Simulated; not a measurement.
# N10Ag10O10C10, revPBE: a self-consistent calculation at fixed positions

Program: an electronic-structure code (development build), plane waves with its own PAW datasets. The cell is a slab in vacuum. It was generated, and needn't be a real material.

## Input

Lengths are in Å, energies in eV and positions fractional. Keys for the starting density, mixing and convergence are left out.

```yaml
crystal:
  lattice:
    - [5.682809, 0.0, 0.0]
    - [0.039538, -3.35722, 0.0]
    - [0.0, 0.0, 47.13648576]
  atoms:
    - { symbol: "N", position: [0.741087, 0.231363, 0.28157121] }
    - { symbol: "N", position: [0.706039, 0.243901, 0.41428074] }
    - { symbol: "N", position: [0.671218, 0.242575, 0.5460136] }
    - { symbol: "N", position: [0.599698, 0.248457, 0.68520671] }
    - { symbol: "N", position: [0.552089, 0.279964, 0.8196726] }
    - { symbol: "N", position: [0.173983, 0.792508, 0.21590946] }
    - { symbol: "N", position: [0.141799, 0.763992, 0.3492462] }
    - { symbol: "N", position: [0.0754, 0.819238, 0.48312119] }
    - { symbol: "N", position: [0.073335, 0.779683, 0.61617201] }
    - { symbol: "N", position: [0.020842, 0.840712, 0.75189958] }
    - { symbol: Ag, position: [0.959217, 0.933592, 0.24626872] }
    - { symbol: Ag, position: [0.918502, 0.007198, 0.3800003] }
    - { symbol: Ag, position: [0.895342, 0.990128, 0.512246] }
    - { symbol: Ag, position: [0.825495, 0.039444, 0.65275706] }
    - { symbol: Ag, position: [0.784394, 0.973119, 0.78359585] }
    - { symbol: Ag, position: [0.015114, 0.035733, 0.1803274] }
    - { symbol: Ag, position: [0.986068, 0.003454, 0.31459724] }
    - { symbol: Ag, position: [0.887311, 0.00892, 0.45023313] }
    - { symbol: Ag, position: [0.841832, 0.01436, 0.58342464] }
    - { symbol: Ag, position: [0.783817, 0.975291, 0.71786875] }
    - { symbol: O, position: [0.334838, 0.451668, 0.27836255] }
    - { symbol: O, position: [0.292979, 0.450407, 0.41596177] }
    - { symbol: O, position: [0.253875, 0.448566, 0.55282939] }
    - { symbol: O, position: [0.198176, 0.460673, 0.68271875] }
    - { symbol: O, position: [0.170254, 0.455702, 0.81594929] }
    - { symbol: O, position: [0.604133, 0.585065, 0.21594123] }
    - { symbol: O, position: [0.565387, 0.57594, 0.35151904] }
    - { symbol: O, position: [0.50463, 0.565406, 0.48504729] }
    - { symbol: O, position: [0.485675, 0.565359, 0.61766424] }
    - { symbol: O, position: [0.43453, 0.580306, 0.74848851] }
    - { symbol: C, position: [0.539501, 0.349046, 0.28085959] }
    - { symbol: C, position: [0.495571, 0.341978, 0.4122085] }
    - { symbol: C, position: [0.443548, 0.347901, 0.55123187] }
    - { symbol: C, position: [0.375231, 0.336242, 0.68481549] }
    - { symbol: C, position: [0.347523, 0.334556, 0.81789626] }
    - { symbol: C, position: [0.411548, 0.695791, 0.21318823] }
    - { symbol: C, position: [0.388, 0.725553, 0.34735913] }
    - { symbol: C, position: [0.308744, 0.638798, 0.48131037] }
    - { symbol: C, position: [0.281632, 0.648239, 0.61712326] }
    - { symbol: C, position: [0.214734, 0.689903, 0.75431765] }
kpoints:
  mp_grid: { grid: [3, 5, 1], shift: [0.5, 0.5, 0.0] }
magnetization:
  spin_polarized: false
scf:
  occupations: { method: fermi_dirac }
  lower_state_search: "off"
hamiltonian:
  pseudopotentials: { kind: paw }
  xc: revpbe
efield:
  axis: 3
  dipole_correction: true
basis:
  ecutwfc: 420
```

## Result

- Free energy: -87995.1902 eV per cell, -2199.8798 eV per atom (its zero depends on the PAW datasets)
- Energy extrapolated to zero smearing: -87995.1134 eV per cell
- Valence electrons: 340
- k-points at the start of the run: 8
- Spin: not polarised

Electrons near each atom are the smooth valence density's integral over a sphere (radii in Å: N 1.02, Ag 1.40, O 0.95, C 1.06). The spheres may overlap, only waves up to 11 Å⁻¹ are summed, and the values aren't ionic charges.

| Atom | Electrons |
|---|---|
| N 1 | 5.33 |
| N 2 | 5.30 |
| N 3 | 5.05 |
| N 4 | 5.21 |
| N 5 | 5.29 |
| N 6 | 5.11 |
| N 7 | 5.03 |
| N 8 | 5.18 |
| N 9 | 5.21 |
| N 10 | 5.37 |
| Ag 11 | 18.12 |
| Ag 12 | 18.04 |
| Ag 13 | 18.39 |
| Ag 14 | 17.93 |
| Ag 15 | 17.92 |
| Ag 16 | 17.95 |
| Ag 17 | 18.08 |
| Ag 18 | 18.18 |
| Ag 19 | 18.00 |
| Ag 20 | 18.07 |
| O 21 | 5.94 |
| O 22 | 5.92 |
| O 23 | 6.08 |
| O 24 | 6.17 |
| O 25 | 6.18 |
| O 26 | 6.01 |
| O 27 | 6.06 |
| O 28 | 6.02 |
| O 29 | 5.98 |
| O 30 | 5.75 |
| C 31 | 5.46 |
| C 32 | 5.33 |
| C 33 | 5.41 |
| C 34 | 5.78 |
| C 35 | 6.26 |
| C 36 | 5.16 |
| C 37 | 5.25 |
| C 38 | 5.07 |
| C 39 | 5.40 |
| C 40 | 4.97 |

Long-wave Fourier components of the smooth valence density, as the integral over the cell of the density times exp(-iG·r), in electrons:

| h k l | d, Å | Re | Im |
|---|---|---|---|
| 0 0 1 | 47.136 | -138 | -2.45 |
| 0 0 2 | 23.568 | -71.9 | -2.04 |
| 0 0 3 | 15.712 | -2.32 | -1.73 |
| 0 0 4 | 11.784 | 35.8 | 4.57 |
| 0 0 5 | 9.427 | 26.9 | 2.06 |
| 0 0 6 | 7.856 | 4.15 | -0.83 |
| 0 0 7 | 6.734 | -23.6 | -2.92 |
| 0 0 8 | 5.892 | -12.7 | 1.44 |
| 1 0 0 | 5.682 | 74.4 | 58.6 |
| 1 0 1 | 5.642 | -53.9 | -68.5 |
| 1 0 -1 | 5.642 | -6.05 | -1.27 |
| 1 0 2 | 5.524 | -3.64 | -5.52 |
| 1 0 -2 | 5.524 | -19.4 | -3.44 |
| 1 0 3 | 5.344 | 5.93 | 15.9 |

This state isn't known to be the ground state.
